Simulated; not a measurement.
# Ba2Zn2F8, LDA with spin-orbit coupling: a self-consistent calculation at fixed positions

Program: an electronic-structure code (development build), plane waves with its own PAW datasets. The cell is strained, with displaced atoms. It was generated, and needn't be a real material.

## Input

Lengths are in Å, energies in eV and positions fractional. Keys for the starting density, mixing and convergence are left out.

```yaml
crystal:
  lattice:
    - [4.333103, -7.0e-06, 8.6e-05]
    - [2.166564, -7.503314, -0.000165]
    - [-0.00012, -0.000167, -6.034215]
  atoms:
    - { symbol: Ba, position: [0.841045, 0.281577, 0.469997] }
    - { symbol: Ba, position: [0.125161, 0.723549, 0.944953] }
    - { symbol: Zn, position: [0.366222, 0.182627, 0.977272] }
    - { symbol: Zn, position: [0.560102, 0.799823, 0.481002] }
    - { symbol: F, position: [0.353631, 0.37208, 0.21646] }
    - { symbol: F, position: [0.727989, 0.564436, 0.689823] }
    - { symbol: F, position: [0.340448, 0.324227, 0.706777] }
    - { symbol: F, position: [0.667823, 0.68677, 0.253395] }
    - { symbol: F, position: [0.500607, 0.033182, 0.318026] }
    - { symbol: F, position: [0.485519, 0.932517, 0.852779] }
    - { symbol: F, position: [0.967137, 0.15507, 0.029141] }
    - { symbol: F, position: [0.043537, 0.8263, 0.501613] }
kpoints:
  mp_grid: { grid: [4, 3, 3], shift: [0.5, 0.5, 0.5] }
magnetization:
  noncollinear: true
  spin_orbit: true
scf:
  occupations: { method: fermi_dirac, width: 0.0237 }
hamiltonian:
  pseudopotentials: { kind: paw_fr }
  xc: lda
basis:
  ecutwfc: 420
```

## Result

- Free energy: -24423.8445 eV per cell, -2035.3204 eV per atom (its zero depends on the PAW datasets)
- Energy extrapolated to zero smearing: -24423.8445 eV per cell
- Valence electrons: 100
- k-points at the start of the run: 18
- Spin: spinor wavefunctions, with every site's spin moment under 0.01 μB

Electrons near each atom are the smooth valence density's integral over a sphere (radii in Å: Ba 1.40, Zn 1.40, F 0.96). The spheres may overlap, only waves up to 11 Å⁻¹ are summed, and the values aren't ionic charges.

| Atom | Electrons |
|---|---|
| Ba 1 | 7.33 |
| Ba 2 | 7.26 |
| Zn 3 | 11.71 |
| Zn 4 | 12.27 |
| F 5 | 6.67 |
| F 6 | 6.66 |
| F 7 | 6.68 |
| F 8 | 6.82 |
| F 9 | 6.65 |
| F 10 | 6.67 |
| F 11 | 6.69 |
| F 12 | 6.65 |

Long-wave Fourier components of the smooth valence density, as its integral over the cell times exp(-iG·r), in electrons:

| h k l | d, Å | Re | Im |
|---|---|---|---|
| 0 1 0 | 7.503 | 8.16 | 0.19 |
| 0 0 1 | 6.034 | -2.30 | -1.20 |
| 0 1 1 | 4.702 | 4.29 | -19.3 |
| 0 1 -1 | 4.702 | 5.36 | -13.2 |
| 1 1 0 | 4.163 | -20.6 | -4.85 |
| 1 0 0 | 4.163 | -20.0 | -2.43 |
| 0 2 0 | 3.752 | -22.7 | 2.43 |
| 1 0 -1 | 3.427 | -1.35 | -18.7 |
| 1 1 -1 | 3.427 | -3.90 | 6.84 |
| 1 1 1 | 3.427 | -1.57 | 7.42 |
| 1 0 1 | 3.427 | 5.84 | -12.6 |
| 1 2 0 | 3.275 | 4.81 | -1.65 |
| 1 -1 0 | 3.275 | 9.56 | -3.90 |
| 0 2 1 | 3.186 | -1.21 | -16.1 |

This state isn't known to be the ground state.
